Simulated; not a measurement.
# ZnAgB2La, PBE: a self-consistent calculation at fixed positions

Program: an electronic-structure code (development build), plane waves with its own PAW datasets. The cell is a crystal's, with a point defect. It was generated, and needn't be a real material.

## Input

Lengths are in Å, energies in eV and positions fractional. Keys for the starting density, mixing and convergence are left out.

```yaml
crystal:
  lattice:
    - [-0.013956, 3.766189, -0.042468]
    - [3.732386, -0.013956, 0.063972]
    - [1.779976, 1.928719, -4.92959]
  atoms:
    - { symbol: Zn, position: [0.747438, 0.248446, 0.498783] }
    - { symbol: Ag, position: [0.2483, 0.736867, 0.497955] }
    - { symbol: B, position: [0.384466, 0.374912, 0.239563] }
    - { symbol: B, position: [0.621515, 0.62497, 0.762892] }
    - { symbol: La, position: [0.00343, 0.011868, 0.00199] }
kpoints:
  mp_grid: { grid: [5, 5, 4], shift: [0.0, 0.0, 0.5] }
magnetization:
  spin_polarized: false
scf:
  occupations: { method: fermi_dirac }
  lower_state_search: "off"
hamiltonian:
  pseudopotentials: { kind: paw }
  xc: pbe
basis:
  ecutwfc: 420
```

## Result

- Free energy: -17470.1619 eV per cell, -3494.0324 eV per atom (its zero depends on the PAW datasets)
- Energy extrapolated to zero smearing: -17470.1203 eV per cell
- Valence electrons: 48
- k-points at the start of the run: 50
- Spin: not polarised

Electrons near each atom are the smooth valence density's integral over a sphere (radii in Å: Zn 1.40, Ag 1.40, B 1.15, La 1.40). The spheres may overlap, only waves up to 11 Å⁻¹ are summed, and the values aren't ionic charges.

| Atom | Electrons |
|---|---|
| Zn 1 | 11.83 |
| Ag 2 | 18.61 |
| B 3 | 2.71 |
| B 4 | 2.68 |
| La 5 | 8.40 |

Long-wave Fourier components of the smooth valence density, as its integral over the cell times exp(-iG·r), in electrons:

| h k l | d, Å | Re | Im |
|---|---|---|---|
| 0 0 1 | 4.937 | -18.7 | -0.38 |
| 1 0 1 | 3.544 | 2.54 | 4.69 |
| 0 1 0 | 3.529 | 1.64 | 4.34 |
| 1 0 0 | 3.493 | 2.57 | -4.81 |
| 0 1 1 | 3.453 | 3.59 | -5.07 |
| 1 -1 0 | 2.659 | -13.9 | 0.89 |
| 1 1 1 | 2.641 | -13.9 | -1.86 |
| 0 1 -1 | 2.510 | 4.81 | -3.41 |
| 1 0 2 | 2.505 | 4.15 | -3.43 |
| 0 0 2 | 2.469 | 18.8 | 0.35 |
| 1 0 -1 | 2.452 | 3.86 | 3.11 |
| 0 1 2 | 2.429 | 2.67 | 2.78 |
| 1 -1 1 | 2.380 | 20.0 | -0.41 |
| 1 1 0 | 2.337 | 19.6 | 0.91 |

This state isn't known to be the ground state.
